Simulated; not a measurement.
# Na6S8Sb2, r2SCAN: a self-consistent calculation at fixed positions

Program: an electronic-structure code (development build), plane waves with its own PAW datasets. The cell is disordered. It was generated, and needn't be a real material.

## Input

Lengths are in Å, energies in eV and positions fractional. Keys for the starting density, mixing and convergence are left out.

```yaml
crystal:
  lattice:
    - [6.953321, -0.988845, -0.320662]
    - [0.215941, 7.828401, -0.379591]
    - [0.110911, 0.171883, 7.535441]
  atoms:
    - { symbol: Na, position: [0.828963, 0.447263, 0.678901] }
    - { symbol: Na, position: [0.185146, 0.690574, 0.021298] }
    - { symbol: Na, position: [0.39042, 0.174291, 0.069871] }
    - { symbol: Na, position: [0.025434, 0.772452, 0.429353] }
    - { symbol: Na, position: [0.171093, 0.375648, 0.391219] }
    - { symbol: Na, position: [0.55958, 0.657011, 0.309824] }
    - { symbol: S, position: [0.996709, 0.061598, 0.186701] }
    - { symbol: S, position: [0.359366, 0.68758, 0.650135] }
    - { symbol: S, position: [0.509965, 0.990038, 0.750587] }
    - { symbol: S, position: [0.190716, 0.085906, 0.638488] }
    - { symbol: S, position: [0.254727, 0.394053, 0.783557] }
    - { symbol: S, position: [0.824722, 0.468813, 0.095484] }
    - { symbol: S, position: [0.784335, 0.169964, 0.94125] }
    - { symbol: S, position: [0.565127, 0.604439, 0.91624] }
    - { symbol: Sb, position: [0.754755, 0.07834, 0.473587] }
    - { symbol: Sb, position: [0.853495, 0.849741, 0.805673] }
kpoints:
  mp_grid: { grid: [3, 3, 3], shift: [0.5, 0.5, 0.0] }
magnetization:
  spin_polarized: false
scf:
  occupations: { method: gaussian, width: 0.014 }
  lower_state_search: "off"
hamiltonian:
  pseudopotentials: { kind: paw }
  xc: r2scan
basis:
  ecutwfc: 500
```

## Result

- Free energy: -29178.7810 eV per cell, -1823.6738 eV per atom (its zero depends on the PAW datasets)
- Energy extrapolated to zero smearing: -29178.7807 eV per cell
- Valence electrons: 132
- k-points at the start of the run: 14
- Spin: not polarised

Electrons near each atom are the smooth valence density's integral over a sphere (radii in Å: Na 1.40, S 1.32, Sb 1.40). The spheres may overlap, only waves up to 11 Å⁻¹ are summed, and the values aren't ionic charges.

| Atom | Electrons |
|---|---|
| Na 1 | 8.21 |
| Na 2 | 8.20 |
| Na 3 | 8.17 |
| Na 4 | 8.25 |
| Na 5 | 8.19 |
| Na 6 | 8.19 |
| S 7 | 5.14 |
| S 8 | 5.14 |
| S 9 | 5.14 |
| S 10 | 5.05 |
| S 11 | 5.09 |
| S 12 | 5.11 |
| S 13 | 5.08 |
| S 14 | 5.12 |
| Sb 15 | 12.91 |
| Sb 16 | 12.91 |

Long-wave Fourier components of the smooth valence density, as the integral over the cell of the density times exp(-iG·r), in electrons:

| h k l | d, Å | Re | Im |
|---|---|---|---|
| 0 1 0 | 7.789 | 5.28 | 6.19 |
| 0 0 1 | 7.531 | -2.99 | 12.4 |
| 1 0 0 | 6.982 | 11.0 | 11.0 |
| 1 -1 0 | 5.515 | 5.76 | 9.68 |
| 0 1 -1 | 5.495 | -0.15 | -2.59 |
| 0 1 1 | 5.337 | -10.6 | 5.87 |
| 1 0 -1 | 5.218 | 0.46 | -5.21 |
| 1 0 1 | 5.027 | -15.6 | -4.29 |
| 1 1 0 | 4.932 | 1.81 | 13.9 |
| 1 -1 -1 | 4.468 | -1.16 | -11.9 |
| 1 -1 1 | 4.431 | 3.24 | -15.8 |
| 1 1 -1 | 4.213 | 2.92 | 2.77 |
| 1 1 1 | 4.043 | -4.37 | -6.49 |
| 0 2 0 | 3.894 | -2.40 | -12.1 |

This state isn't known to be the ground state.
